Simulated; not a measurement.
# HgSnCu2S4, r2SCAN +U: a self-consistent calculation at fixed positions

Program: an electronic-structure code (development build), plane waves with its own PAW datasets. The cell is strained, with displaced atoms. It was generated, and needn't be a real material.

## Input

Lengths are in Å, energies in eV and positions fractional. Keys for the starting density, mixing and convergence are left out.

```yaml
crystal:
  lattice:
    - [0.014174, 5.630237, -0.037431]
    - [5.62287, 0.014174, 0.002477]
    - [2.816111, 2.858631, -5.472745]
  atoms:
    - { symbol: Hg, position: [0.012153, 0.985555, 0.99625] }
    - { symbol: Sn, position: [0.495747, 0.496265, 0.006073] }
    - { symbol: Cu, position: [0.257935, 0.739759, 0.505912] }
    - { symbol: Cu, position: [0.729884, 0.249966, 0.529371] }
    - { symbol: S, position: [0.583713, 0.587147, 0.297201] }
    - { symbol: S, position: [0.396616, 0.88187, 0.732437] }
    - { symbol: S, position: [0.133944, 0.132081, 0.268941] }
    - { symbol: S, position: [0.869828, 0.390593, 0.730628] }
kpoints:
  mp_grid: { grid: [4, 4, 4], shift: [0.5, 0.0, 0.5] }
magnetization:
  spin_polarized: true
scf:
  occupations: { method: methfessel_paxton, width: 0.1467 }
hamiltonian:
  pseudopotentials: { kind: paw }
  xc: r2scan
  hubbard:
    projectors: atomic
    sites: [{ species: Cu, l: d, u: 7.6, j: 0.88 }]
basis:
  ecutwfc: 500
```

## Result

- Free energy: -36754.2625 eV per cell, -4594.2828 eV per atom (its zero depends on the PAW datasets)
- Energy extrapolated to zero smearing: -36754.2625 eV per cell
- Valence electrons: 96
- k-points at the start of the run: 32
- Spin: collinear, with every site's spin moment under 0.01 μB

Electrons near each atom are the smooth valence density's integral over a sphere (radii in Å: Hg 1.40, Sn 1.40, Cu 1.40, S 1.32). The spheres may overlap, only waves up to 11 Å⁻¹ are summed, and the values aren't ionic charges.

| Atom | Electrons |
|---|---|
| Hg 1 | 18.58 |
| Sn 2 | 12.34 |
| Cu 3 | 18.67 |
| Cu 4 | 18.75 |
| S 5 | 5.42 |
| S 6 | 5.47 |
| S 7 | 5.41 |
| S 8 | 5.43 |

Long-wave Fourier components of the smooth valence density, as its integral over the cell times exp(-iG·r), in electrons:

| h k l | d, Å | Re | Im |
|---|---|---|---|
| 0 0 1 | 5.455 | -9.03 | 3.93 |
| 1 0 1 | 5.030 | 5.10 | -0.90 |
| 0 1 0 | 5.000 | 3.44 | 0.39 |
| 0 1 1 | 4.996 | 8.65 | 1.97 |
| 1 0 0 | 4.976 | 1.13 | -2.20 |
| 1 1 1 | 3.989 | -7.47 | 2.04 |
| 1 -1 0 | 3.968 | -7.56 | -2.77 |
| 1 1 2 | 3.233 | 52.1 | 7.68 |
| 1 -1 1 | 3.224 | 51.2 | -16.9 |
| 1 1 0 | 3.206 | 52.0 | -8.53 |
| 1 -1 -1 | 3.194 | 50.0 | 12.7 |
| 1 0 2 | 3.073 | 6.61 | -0.65 |
| 0 1 -1 | 3.055 | 4.56 | -0.30 |
| 0 1 2 | 3.052 | -0.85 | 3.04 |

This state isn't known to be the ground state.
